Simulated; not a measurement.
# Bi2As2O8, PBE: a self-consistent calculation at fixed positions

Program: an electronic-structure code (development build), plane waves with its own PAW datasets. The cell is a slab in vacuum. It was generated, and needn't be a real material.

## Input

Lengths are in Å, energies in eV and positions fractional. Keys for the starting density, mixing and convergence are left out.

```yaml
crystal:
  lattice:
    - [5.215078, 0.0, 0.0]
    - [-2.193139, 6.539559, 0.0]
    - [0.0, 0.0, 12.085584]
  atoms:
    - { symbol: Bi, position: [0.520753, 0.046688, 0.049025] }
    - { symbol: Bi, position: [0.388962, 0.794057, 0.335415] }
    - { symbol: As, position: [0.110997, 0.212834, 0.235586] }
    - { symbol: As, position: [0.799874, 0.63337, 0.143424] }
    - { symbol: O, position: [0.26464, 0.129353, 0.326236] }
    - { symbol: O, position: [0.617179, 0.564456, 0.258646] }
    - { symbol: O, position: [0.789702, 0.024918, 0.211257] }
    - { symbol: O, position: [0.856003, 0.412423, 0.089419] }
    - { symbol: O, position: [0.634334, 0.712171, 0.051736] }
    - { symbol: O, position: [0.278093, 0.273353, 0.126511] }
    - { symbol: O, position: [0.102514, 0.814066, 0.171283] }
    - { symbol: O, position: [0.041369, 0.409248, 0.289027] }
kpoints:
  mp_grid: { grid: [4, 3, 1], shift: [0.0, 0.5, 0.0] }
magnetization:
  spin_polarized: false
scf:
  occupations: { method: fermi_dirac }
  lower_state_search: "off"
hamiltonian:
  pseudopotentials: { kind: paw }
  xc: pbe
basis:
  ecutwfc: 420
```

## Result

- Free energy: -39033.9297 eV per cell, -3252.8275 eV per atom (its zero depends on the PAW datasets)
- Energy extrapolated to zero smearing: -39033.9245 eV per cell
- Valence electrons: 108
- k-points at the start of the run: 7
- Spin: not polarised

Electrons near each atom are the smooth valence density's integral over a sphere (radii in Å: Bi 1.40, As 1.40, O 0.95). The spheres may overlap, only waves up to 11 Å⁻¹ are summed, and the values aren't ionic charges.

| Atom | Electrons |
|---|---|
| Bi 1 | 12.37 |
| Bi 2 | 12.35 |
| As 3 | 17.71 |
| As 4 | 16.89 |
| O 5 | 5.85 |
| O 6 | 5.71 |
| O 7 | 5.65 |
| O 8 | 5.62 |
| O 9 | 5.81 |
| O 10 | 5.86 |
| O 11 | 5.70 |
| O 12 | 5.74 |

Long-wave Fourier components of the smooth valence density, as its integral over the cell times exp(-iG·r), in electrons:

| h k l | d, Å | Re | Im |
|---|---|---|---|
| 0 0 1 | 12.086 | 31.1 | -79.5 |
| 0 1 0 | 6.540 | 3.82 | 1.37 |
| 0 0 2 | 6.043 | -26.9 | -25.0 |
| 0 1 1 | 5.752 | -0.72 | -0.43 |
| 0 1 -1 | 5.752 | 0.88 | -0.67 |
| 1 0 0 | 4.944 | -1.09 | -0.07 |
| 1 -1 0 | 4.734 | 5.52 | -0.12 |
| 1 0 1 | 4.576 | -7.36 | 9.92 |
| 1 0 -1 | 4.576 | 2.23 | 24.7 |
| 0 1 2 | 4.438 | 3.09 | 11.3 |
| 0 1 -2 | 4.438 | 4.56 | 0.09 |
| 1 -1 1 | 4.408 | 3.92 | -19.8 |
| 1 -1 -1 | 4.408 | -0.75 | 0.45 |
| 0 0 3 | 4.029 | 2.30 | -1.37 |

This state isn't known to be the ground state.
